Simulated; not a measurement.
# K4H4N4, r2SCAN: a self-consistent calculation at fixed positions

Program: an electronic-structure code (development build), plane waves with its own PAW datasets. The cell is a known structure type with other elements put in, at an estimated volume. It was generated, and needn't be a real material.

## Input

Lengths are in Å, energies in eV and positions fractional. Keys for the starting density, mixing and convergence are left out.

```yaml
crystal:
  lattice:
    - [5.88418, 0.0, 0.0]
    - [0.0, 3.929432, 0.0]
    - [-2.678055, 0.0, 7.216489]
  atoms:
    - { symbol: K, position: [0.764, 0.257, 0.059] }
    - { symbol: K, position: [0.736, 0.757, 0.441] }
    - { symbol: K, position: [0.236, 0.743, 0.941] }
    - { symbol: K, position: [0.264, 0.243, 0.559] }
    - { symbol: H, position: [0.306, 0.139, 0.237] }
    - { symbol: H, position: [0.194, 0.639, 0.263] }
    - { symbol: H, position: [0.694, 0.861, 0.763] }
    - { symbol: H, position: [0.806, 0.361, 0.737] }
    - { symbol: "N", position: [0.445, 0.264, 0.211] }
    - { symbol: "N", position: [0.055, 0.764, 0.289] }
    - { symbol: "N", position: [0.555, 0.736, 0.789] }
    - { symbol: "N", position: [0.945, 0.236, 0.711] }
kpoints:
  mp_grid: { grid: [3, 5, 3], shift: [0.0, 0.0, 0.0] }
magnetization:
  spin_polarized: false
scf:
  occupations: { method: methfessel_paxton, width: 0.1552 }
  lower_state_search: "off"
hamiltonian:
  pseudopotentials: { kind: paw }
  xc: r2scan
basis:
  ecutwfc: 500
```

## Result

- Free energy: -7767.8261 eV per cell, -647.3188 eV per atom (its zero depends on the PAW datasets)
- Energy extrapolated to zero smearing: -7767.8150 eV per cell
- Valence electrons: 60
- k-points at the start of the run: 15
- Spin: not polarised

Electrons near each atom are the smooth valence density's integral over a sphere (radii in Å: K 1.40, H 0.66, N 1.02). The spheres may overlap, only waves up to 11 Å⁻¹ are summed, and the values aren't ionic charges.

| Atom | Electrons |
|---|---|
| K 1 | 7.92 |
| K 2 | 7.92 |
| K 3 | 7.92 |
| K 4 | 7.92 |
| H 5 | 0.96 |
| H 6 | 0.96 |
| H 7 | 0.96 |
| H 8 | 0.96 |
| N 9 | 4.79 |
| N 10 | 4.79 |
| N 11 | 4.79 |
| N 12 | 4.79 |

Long-wave Fourier components of the smooth valence density, as its integral over the cell times exp(-iG·r), in electrons:

| h k l | d, Å | Re | Im |
|---|---|---|---|
| 1 0 -1 | 5.377 | -3.38 | 0.00 |
| 1 0 1 | 3.792 | -0.89 | 0.00 |
| 0 0 2 | 3.608 | 0.81 | 0.00 |
| 0 1 1 | 3.451 | -1.12 | 0.00 |
| 0 1 -1 | 3.451 | -1.12 | 0.00 |
| 1 1 0 | 3.200 | 0.64 | 0.00 |
| 1 -1 0 | 3.200 | 0.64 | 0.00 |
| 1 1 -1 | 3.173 | 5.18 | 0.00 |
| 1 -1 -1 | 3.173 | -5.18 | 0.00 |
| 2 0 0 | 2.758 | -10.1 | 0.00 |
| 1 1 1 | 2.729 | 27.5 | 0.00 |
| 1 -1 1 | 2.729 | -27.5 | 0.00 |
| 2 0 -2 | 2.689 | -26.4 | 0.00 |
| 1 1 -2 | 2.678 | 0.02 | 0.00 |

This state isn't known to be the ground state.
